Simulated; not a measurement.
# Pt4Eu2, a composed functional +U: a self-consistent calculation at fixed positions

Program: an electronic-structure code (development build), plane waves with its own PAW datasets. The cell is a known structure type with other elements put in, at an estimated volume. It was generated, and needn't be a real material.

## Input

Lengths are in Å, energies in eV and positions fractional. Keys for the starting density, mixing and convergence are left out.

```yaml
crystal:
  lattice:
    - [0.0, 4.056255, 4.056255]
    - [4.056255, 0.0, 4.056255]
    - [4.056255, 4.056255, 0.0]
  atoms:
    - { symbol: Pt, position: [0.5, 0.5, 0.5] }
    - { symbol: Pt, position: [0.0, 0.5, 0.5] }
    - { symbol: Pt, position: [0.5, 0.5, 0.0] }
    - { symbol: Pt, position: [0.5, 0.0, 0.5] }
    - { symbol: Eu, position: [0.125, 0.125, 0.125] }
    - { symbol: Eu, position: [0.875, 0.875, 0.875] }
kpoints:
  mp_grid: { grid: [4, 4, 4], shift: [0.0, 0.0, 0.0] }
magnetization:
  spin_polarized: false
scf:
  occupations: { method: tetrahedron }
hamiltonian:
  pseudopotentials: { kind: paw }
  xc: { exchange: r2scan, correlation: pbesol }
  hubbard:
    projectors: all-electron-ortho-atomic
    sites: [{ species: Pt, l: d, u_eff: 1.54 }]
basis:
  ecutwfc: 500
```

## Result

- Free energy: -67772.3784 eV per cell, -11295.3964 eV per atom (its zero depends on the PAW datasets)
- Valence electrons: 106
- k-points at the start of the run: 36 (the crystal's symmetry wasn't imposed)
- Spin: not polarised

Electrons near each atom are the smooth valence density's integral over a sphere (radii in Å: Pt 1.40, Eu 1.40). The spheres may overlap, only waves up to 11 Å⁻¹ are summed, and the values aren't ionic charges.

| Atom | Electrons |
|---|---|
| Pt 1 | 16.93 |
| Pt 2 | 16.93 |
| Pt 3 | 16.92 |
| Pt 4 | 16.93 |
| Eu 5 | 14.60 |
| Eu 6 | 14.60 |

Eigenvalues of the Hubbard occupation matrices (for one spin):

- Pt 1 5d: 0.87 0.87 0.92 0.94 0.94
- Pt 2 5d: 0.87 0.87 0.92 0.94 0.94
- Pt 3 5d: 0.87 0.87 0.92 0.94 0.94
- Pt 4 5d: 0.87 0.87 0.92 0.94 0.94

Long-wave Fourier components of the smooth valence density, as its integral over the cell times exp(-iG·r), in electrons:

| h k l | d, Å | Re | Im |
|---|---|---|---|
| 0 0 1 | 4.684 | -11.0 | 0.00 |
| 0 1 0 | 4.684 | -11.0 | 0.00 |
| 1 0 0 | 4.684 | -11.0 | 0.00 |
| 1 1 1 | 4.684 | 11.0 | 0.00 |
| 0 1 -1 | 2.868 | 18.3 | 0.00 |
| 1 0 -1 | 2.868 | 18.3 | 0.00 |
| 1 1 2 | 2.868 | -18.3 | 0.00 |
| 1 -1 0 | 2.868 | 18.2 | 0.00 |
| 1 2 1 | 2.868 | -18.2 | 0.00 |
| 2 1 1 | 2.868 | -18.2 | 0.00 |
| 1 1 -1 | 2.446 | 28.5 | 0.00 |
| 1 2 0 | 2.446 | -28.5 | 0.00 |
| 2 1 0 | 2.446 | -28.5 | 0.00 |
| 2 2 1 | 2.446 | -28.5 | 0.00 |

This state isn't known to be the ground state.
